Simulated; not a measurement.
# N2As2, PBE: a self-consistent calculation at fixed positions

Program: an electronic-structure code (development build), plane waves with its own PAW datasets. The cell is a known structure type with other elements put in, then strained and with its atoms displaced. It was generated, and needn't be a real material.

## Input

Lengths are in Å, energies in eV and positions fractional. Keys for the starting density, mixing and convergence are left out.

```yaml
crystal:
  lattice:
    - [1.669097, 2.881526, 0.001181]
    - [-1.658099, 2.875177, 0.010719]
    - [-0.015309, 0.011026, 5.392215]
  atoms:
    - { symbol: "N", position: [0.651495, 0.692414, 0.383664] }
    - { symbol: "N", position: [0.346462, 0.339173, 0.872267] }
    - { symbol: As, position: [0.671505, 0.664858, 0.019843] }
    - { symbol: As, position: [0.317453, 0.351149, 0.496567] }
kpoints:
  mp_grid: { grid: [6, 6, 4], shift: [0.5, 0.0, 0.0] }
magnetization:
  spin_polarized: false
scf:
  occupations: { method: fermi_dirac }
  lower_state_search: "off"
hamiltonian:
  pseudopotentials: { kind: paw }
  xc: pbe
basis:
  ecutwfc: 420
```

## Result

- Free energy: -10475.2643 eV per cell, -2618.8161 eV per atom (its zero depends on the PAW datasets)
- Energy extrapolated to zero smearing: -10475.2530 eV per cell
- Valence electrons: 40
- k-points at the start of the run: 72
- Spin: not polarised

Electrons near each atom are the smooth valence density's integral over a sphere (radii in Å: N 1.02, As 1.40). The spheres may overlap, only waves up to 11 Å⁻¹ are summed, and the values aren't ionic charges.

| Atom | Electrons |
|---|---|
| N 1 | 4.95 |
| N 2 | 4.83 |
| As 3 | 14.34 |
| As 4 | 14.45 |

Long-wave Fourier components of the smooth valence density, as its integral over the cell times exp(-iG·r), in electrons:

| h k l | d, Å | Re | Im |
|---|---|---|---|
| 0 0 1 | 5.392 | -0.30 | -1.64 |
| 1 0 0 | 2.885 | -12.3 | -0.32 |
| 1 1 0 | 2.878 | -12.9 | 0.45 |
| 0 1 0 | 2.876 | -13.6 | 0.82 |
| 0 0 2 | 2.696 | 18.5 | 4.30 |
| 1 0 -1 | 2.547 | -4.49 | 11.9 |
| 0 1 1 | 2.545 | 4.87 | 11.3 |
| 1 1 1 | 2.544 | -4.11 | -10.7 |
| 1 0 1 | 2.541 | 3.70 | 13.0 |
| 1 1 -1 | 2.535 | 4.50 | -12.5 |
| 0 1 -1 | 2.530 | -3.87 | 10.7 |
| 0 1 2 | 1.974 | -6.22 | -0.57 |
| 1 0 -2 | 1.973 | -8.11 | 1.43 |
| 1 1 2 | 1.972 | -9.09 | -1.09 |

This state isn't known to be the ground state.
